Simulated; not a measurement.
# Tm2Sb2, PBE +U: a self-consistent calculation at fixed positions

Program: an electronic-structure code (development build), plane waves with its own PAW datasets. The cell matches entry 9008752 of the Crystallography Open Database, at 1.023 times its volume per atom.

## Input

Lengths are in Å, energies in eV and positions fractional. Keys for the starting density, mixing and convergence are left out.

```yaml
crystal:
  lattice:
    - [0.0, 3.06444353, 3.06444353]
    - [3.06444353, 0.0, 3.06444353]
    - [6.12888706, 6.12888706, 0.0]
  atoms:
    - { symbol: Tm, position: [0.0, 0.0, 0.0], spin: 1.4 }
    - { symbol: Tm, position: [0.0, 0.0, 0.5], spin: 1.4 }
    - { symbol: Sb, position: [0.5, 0.5, 0.25], spin: 0.0 }
    - { symbol: Sb, position: [0.5, 0.5, 0.75], spin: 0.0 }
  symmetry: { detect: false, time_reversal: true }
kpoints:
  mp_grid: { grid: [5, 5, 3], shift: [0.5, 0.5, 0.0] }
magnetization:
  spin_polarized: true
scf:
  occupations: { method: methfessel_paxton, width: 0.068 }
hamiltonian:
  pseudopotentials: { kind: paw }
  xc: pbe
  hubbard:
    projectors: all-electron-ortho-atomic
    sites: [{ species: Tm, l: f, u_eff: 5.15 }]
basis:
  ecutwfc: 420
```

## Result

- Free energy: -38794.1680 eV per cell, -9698.5420 eV per atom (its zero depends on the PAW datasets)
- Energy extrapolated to zero smearing: -38794.1665 eV per cell
- Valence electrons: 76
- k-points at the start of the run: 38
- Spin: collinear
- Total spin moment of the cell: about 3.4 μB

Electrons near each atom are the smooth valence density's integral over a sphere (radii in Å: Tm 1.40, Sb 1.40). The spheres may overlap, only waves up to 11 Å⁻¹ are summed, and the values aren't ionic charges. The spin moments are the program's own, from other spheres that don't overlap.

| Atom | Electrons | Spin moment, μB |
|---|---|---|
| Tm 1 | 20.74 | 1.67 |
| Tm 2 | 20.74 | 1.68 |
| Sb 3 | 13.24 | 0.01 |
| Sb 4 | 13.24 | 0.01 |

Long-wave Fourier components of the smooth valence density, as its integral over the cell times exp(-iG·r), in electrons:

| h k l | d, Å | Re | Im |
|---|---|---|---|
| 0 0 2 | 3.538 | 13.8 | 0.00 |
| 0 1 0 | 3.538 | 13.8 | 0.00 |
| 1 0 0 | 3.538 | 13.8 | 0.00 |
| 1 1 2 | 3.538 | 13.8 | 0.00 |
| 0 1 2 | 3.064 | 49.8 | 0.00 |
| 1 0 2 | 3.064 | 49.8 | 0.00 |
| 1 1 0 | 3.064 | 49.7 | 0.00 |
| 0 1 -2 | 2.167 | 37.7 | 0.00 |
| 1 0 -2 | 2.167 | 37.7 | 0.00 |
| 1 1 4 | 2.167 | 37.7 | 0.00 |
| 1 2 2 | 2.167 | 37.7 | 0.00 |
| 1 -1 0 | 2.167 | 37.7 | 0.00 |
| 2 1 2 | 2.167 | 37.7 | 0.00 |
| 0 1 4 | 1.848 | 10.9 | 0.00 |

This state isn't known to be the ground state. An open f shell has many self-consistent states, and a run often ends in a higher one.
